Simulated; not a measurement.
# Ru2N2, PBE: a self-consistent calculation at fixed positions

Program: an electronic-structure code (development build), plane waves with its own PAW datasets. The cell is a known structure type with other elements put in, at an estimated volume. It was generated, and needn't be a real material.

## Input

Lengths are in Å, energies in eV and positions fractional. Keys for the starting density, mixing and convergence are left out.

```yaml
crystal:
  lattice:
    - [2.14213434, 2.14213434, 0.0]
    - [-2.14213434, 2.14213434, 0.0]
    - [0.0, 0.0, 4.28426867]
  atoms:
    - { symbol: Ru, position: [0.0, 0.0, 0.0], spin: 5.0 }
    - { symbol: Ru, position: [0.5, 0.5, 0.5], spin: -5.0 }
    - { symbol: "N", position: [0.0, 0.0, 0.5] }
    - { symbol: "N", position: [0.5, 0.5, 0.0] }
kpoints:
  mp_grid: { grid: [6, 6, 4], shift: [0.0, 0.0, 0.0] }
magnetization:
  spin_polarized: true
scf:
  occupations: { method: fermi_dirac, width: 0.0473 }
hamiltonian:
  pseudopotentials: { kind: paw }
  xc: pbe
basis:
  ecutwfc: 420
```

## Result

- Free energy: -12521.7250 eV per cell, -3130.4312 eV per atom (its zero depends on the PAW datasets)
- Energy extrapolated to zero smearing: -12521.7048 eV per cell
- Valence electrons: 42
- k-points at the start of the run: 30
- Spin: collinear
- Total spin moment of the cell: about -1.8 μB

Electrons near each atom are the smooth valence density's integral over a sphere (radii in Å: Ru 1.40, N 1.02). The spheres may overlap, only waves up to 11 Å⁻¹ are summed, and the values aren't ionic charges. The spin moments are the program's own, from other spheres that don't overlap.

| Atom | Electrons | Spin moment, μB |
|---|---|---|
| Ru 1 | 15.46 | -0.62 |
| Ru 2 | 15.46 | -0.62 |
| N 3 | 4.97 | -0.13 |
| N 4 | 4.97 | -0.13 |

Long-wave Fourier components of the smooth valence density, as its integral over the cell times exp(-iG·r), in electrons:

| h k l | d, Å | Re | Im |
|---|---|---|---|
| 0 1 1 | 2.474 | 10.2 | 0.00 |
| 0 1 -1 | 2.474 | 10.2 | 0.00 |
| 1 0 1 | 2.474 | 10.2 | 0.00 |
| 1 0 -1 | 2.474 | 10.2 | 0.00 |
| 1 1 0 | 2.142 | 17.5 | 0.00 |
| 1 -1 0 | 2.142 | 17.5 | 0.00 |
| 0 0 2 | 2.142 | 17.5 | 0.00 |
| 0 2 0 | 1.515 | 8.58 | 0.00 |
| 2 0 0 | 1.515 | 8.58 | 0.00 |
| 1 1 2 | 1.515 | 8.56 | 0.00 |
| 1 1 -2 | 1.515 | 8.56 | 0.00 |
| 1 -1 2 | 1.515 | 8.56 | 0.00 |
| 1 -1 -2 | 1.515 | 8.56 | 0.00 |
| 1 2 1 | 1.292 | 2.57 | 0.00 |

This state isn't known to be the ground state.
